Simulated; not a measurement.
# KPr2F7, r2SCAN: a self-consistent calculation at fixed positions

Program: an electronic-structure code (development build), plane waves with its own PAW datasets. The cell is a known structure type with other elements put in, then strained and with its atoms displaced. It was generated, and needn't be a real material.

## Input

Lengths are in Å, energies in eV and positions fractional. Keys for the starting density, mixing and convergence are left out.

```yaml
crystal:
  lattice:
    - [6.693568, -0.001323, 0.000194]
    - [-0.000855, 4.32302, -0.000553]
    - [-2.88608, -0.000189, 5.934398]
  atoms:
    - { symbol: K, position: [0.52219, 0.520149, 0.98631] }
    - { symbol: Pr, position: [0.179237, 0.958239, 0.311294] }
    - { symbol: Pr, position: [0.832939, 0.994018, 0.706412] }
    - { symbol: F, position: [0.551878, 0.991266, 0.287757] }
    - { symbol: F, position: [0.46396, 0.966799, 0.662449] }
    - { symbol: F, position: [0.142187, 0.060583, 0.980986] }
    - { symbol: F, position: [0.828177, 0.031115, 0.032431] }
    - { symbol: F, position: [0.210312, 0.472946, 0.298587] }
    - { symbol: F, position: [0.794787, 0.517075, 0.754381] }
    - { symbol: F, position: [0.013591, 0.895705, 0.516275] }
kpoints:
  mp_grid: { grid: [3, 4, 3], shift: [0.0, 0.0, 0.5] }
magnetization:
  spin_polarized: false
scf:
  occupations: { method: fermi_dirac }
  lower_state_search: standard
hamiltonian:
  pseudopotentials: { kind: paw }
  xc: r2scan
basis:
  ecutwfc: 500
```

## Result

- Free energy: -21123.1706 eV per cell, -2112.3171 eV per atom (its zero depends on the PAW datasets)
- Energy extrapolated to zero smearing: -21122.8974 eV per cell
- Valence electrons: 84
- k-points at the start of the run: 19
- Spin: not polarised

Electrons near each atom are the smooth valence density's integral over a sphere (radii in Å: K 1.40, Pr 1.40, F 0.96). The spheres may overlap, only waves up to 11 Å⁻¹ are summed, and the values aren't ionic charges.

| Atom | Electrons |
|---|---|
| K 1 | 7.79 |
| Pr 2 | 10.71 |
| Pr 3 | 10.73 |
| F 4 | 6.71 |
| F 5 | 6.76 |
| F 6 | 6.85 |
| F 7 | 6.80 |
| F 8 | 6.80 |
| F 9 | 6.79 |
| F 10 | 6.83 |

Long-wave Fourier components of the smooth valence density, as its integral over the cell times exp(-iG·r), in electrons:

| h k l | d, Å | Re | Im |
|---|---|---|---|
| 1 0 0 | 6.019 | 6.42 | 1.45 |
| 0 0 1 | 5.934 | 0.61 | 0.55 |
| 1 0 -1 | 5.634 | 18.7 | 3.98 |
| 0 1 0 | 4.323 | 27.1 | 4.83 |
| 1 0 1 | 3.525 | -21.2 | 6.11 |
| 1 -1 0 | 3.512 | 8.87 | -0.02 |
| 1 1 0 | 3.511 | 7.81 | 0.51 |
| 0 1 -1 | 3.495 | -4.96 | -6.17 |
| 0 1 1 | 3.494 | -7.65 | -8.65 |
| 1 -1 -1 | 3.430 | 7.10 | 1.88 |
| 1 1 -1 | 3.429 | 2.84 | -6.79 |
| 2 0 -1 | 3.337 | 14.8 | -2.70 |
| 1 0 -2 | 3.293 | -4.26 | -3.41 |
| 2 0 0 | 3.010 | -0.47 | -3.29 |

This state isn't known to be the ground state.
